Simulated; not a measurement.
# O2Na5CuAl, r2SCAN: a self-consistent calculation at fixed positions

Program: an electronic-structure code (development build), plane waves with its own PAW datasets. The cell is a known structure type with other elements put in, at an estimated volume. It was generated, and needn't be a real material.

## Input

Lengths are in Å, energies in eV and positions fractional. Keys for the starting density, mixing and convergence are left out.

```yaml
crystal:
  lattice:
    - [4.550747, 0.0, 0.0]
    - [0.0, 4.550747, 0.0]
    - [0.0, 0.0, 8.193244]
  atoms:
    - { symbol: O, position: [0.0, 0.0, 0.2198] }
    - { symbol: O, position: [0.0, 0.0, 0.7802] }
    - { symbol: Na, position: [0.5, 0.0, 0.2622] }
    - { symbol: Na, position: [0.0, 0.5, 0.2622] }
    - { symbol: Na, position: [0.5, 0.0, 0.7378] }
    - { symbol: Na, position: [0.0, 0.5, 0.7378] }
    - { symbol: Cu, position: [0.0, 0.0, 0.0] }
    - { symbol: Na, position: [0.0, 0.0, 0.5] }
    - { symbol: Al, position: [0.5, 0.5, 0.5] }
kpoints:
  mp_grid: { grid: [4, 4, 3], shift: [0.5, 0.5, 0.0] }
magnetization:
  spin_polarized: false
scf:
  occupations: { method: fermi_dirac }
  lower_state_search: "off"
hamiltonian:
  pseudopotentials: { kind: paw }
  xc: r2scan
basis:
  ecutwfc: 500
```

## Result

- Free energy: -15752.2649 eV per cell, -1750.2517 eV per atom (its zero depends on the PAW datasets)
- Energy extrapolated to zero smearing: -15752.2152 eV per cell
- Valence electrons: 79
- k-points at the start of the run: 6
- Spin: not polarised

Electrons near each atom are the smooth valence density's integral over a sphere (radii in Å: O 0.95, Na 1.40, Cu 1.40, Al 1.40). The spheres may overlap, only waves up to 11 Å⁻¹ are summed, and the values aren't ionic charges.

| Atom | Electrons |
|---|---|
| O 1 | 5.69 |
| O 2 | 5.69 |
| Na 3 | 8.45 |
| Na 4 | 8.45 |
| Na 5 | 8.45 |
| Na 6 | 8.45 |
| Cu 7 | 19.20 |
| Na 8 | 8.46 |
| Al 9 | 1.89 |

Long-wave Fourier components of the smooth valence density, as its integral over the cell times exp(-iG·r), in electrons:

| h k l | d, Å | Re | Im |
|---|---|---|---|
| 0 0 1 | 8.193 | 6.83 | 0.00 |
| 0 1 0 | 4.551 | 33.9 | 0.00 |
| 1 0 0 | 4.551 | 33.9 | 0.00 |
| 0 0 2 | 4.097 | -14.3 | 0.00 |
| 0 1 1 | 3.978 | 12.0 | 0.00 |
| 0 1 -1 | 3.978 | 12.0 | 0.00 |
| 1 0 1 | 3.978 | 12.0 | 0.00 |
| 1 0 -1 | 3.978 | 12.0 | 0.00 |
| 1 1 0 | 3.218 | 4.54 | 0.00 |
| 1 -1 0 | 3.218 | 4.54 | 0.00 |
| 0 1 2 | 3.045 | 12.2 | 0.00 |
| 0 1 -2 | 3.045 | 12.2 | 0.00 |
| 1 0 2 | 3.045 | 12.2 | 0.00 |
| 1 0 -2 | 3.045 | 12.2 | 0.00 |

This state isn't known to be the ground state.
